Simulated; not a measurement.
# FeF6Rb2K, PBE: a self-consistent calculation at fixed positions

Program: an electronic-structure code (development build), plane waves with its own PAW datasets. The cell is strained, with displaced atoms. It was generated, and needn't be a real material.

## Input

Lengths are in Å, energies in eV and positions fractional. Keys for the starting density, mixing and convergence are left out.

```yaml
crystal:
  lattice:
    - [0.073853, 4.517018, 4.538667]
    - [4.480683, 0.063794, 4.548725]
    - [4.529504, 4.575898, 0.014973]
  atoms:
    - { symbol: Fe, position: [0.00274, 0.984338, 0.014394] }
    - { symbol: F, position: [0.756557, 0.198022, 0.207774] }
    - { symbol: F, position: [0.238489, 0.783523, 0.205612] }
    - { symbol: F, position: [0.231972, 0.762821, 0.794925] }
    - { symbol: F, position: [0.745836, 0.231993, 0.783372] }
    - { symbol: F, position: [0.202043, 0.18802, 0.80964] }
    - { symbol: F, position: [0.786488, 0.776147, 0.23791] }
    - { symbol: Rb, position: [0.241408, 0.232169, 0.277071] }
    - { symbol: Rb, position: [0.727805, 0.737027, 0.762511] }
    - { symbol: K, position: [0.498772, 0.487289, 0.503353] }
kpoints:
  mp_grid: { grid: [4, 4, 4], shift: [0.5, 0.0, 0.5] }
magnetization:
  spin_polarized: false
scf:
  occupations: { method: fermi_dirac }
  lower_state_search: "off"
hamiltonian:
  pseudopotentials: { kind: paw }
  xc: pbe
basis:
  ecutwfc: 420
```

## Result

- Free energy: -17410.9333 eV per cell, -1741.0933 eV per atom (its zero depends on the PAW datasets)
- Energy extrapolated to zero smearing: -17410.8006 eV per cell
- Valence electrons: 85
- k-points at the start of the run: 32
- Spin: not polarised

Electrons near each atom are the smooth valence density's integral over a sphere (radii in Å: Fe 1.40, F 0.96, Rb 1.40, K 1.40). The spheres may overlap, only waves up to 11 Å⁻¹ are summed, and the values aren't ionic charges.

| Atom | Electrons |
|---|---|
| Fe 1 | 16.44 |
| F 2 | 6.71 |
| F 3 | 6.68 |
| F 4 | 6.68 |
| F 5 | 6.66 |
| F 6 | 6.71 |
| F 7 | 6.69 |
| Rb 8 | 7.43 |
| Rb 9 | 7.44 |
| K 10 | 7.91 |

Long-wave Fourier components of the smooth valence density, as its integral over the cell times exp(-iG·r), in electrons:

| h k l | d, Å | Re | Im |
|---|---|---|---|
| 1 1 1 | 5.262 | 18.3 | 0.38 |
| 0 0 1 | 5.239 | 15.7 | -1.32 |
| 0 1 0 | 5.163 | 15.2 | 1.44 |
| 1 0 0 | 5.147 | 10.9 | -0.13 |
| 1 1 0 | 4.536 | 22.4 | -0.29 |
| 1 0 1 | 4.513 | 20.6 | -3.33 |
| 0 1 1 | 4.467 | 22.0 | -1.12 |
| 1 1 2 | 3.219 | 17.6 | -5.13 |
| 2 1 1 | 3.201 | 15.6 | 2.29 |
| 0 1 -1 | 3.198 | 16.6 | 4.47 |
| 1 2 1 | 3.192 | 18.6 | -0.44 |
| 1 0 -1 | 3.174 | 16.2 | 0.80 |
| 1 -1 0 | 3.132 | 14.8 | -2.72 |
| 2 1 2 | 2.743 | 10.4 | -1.41 |

This state isn't known to be the ground state.
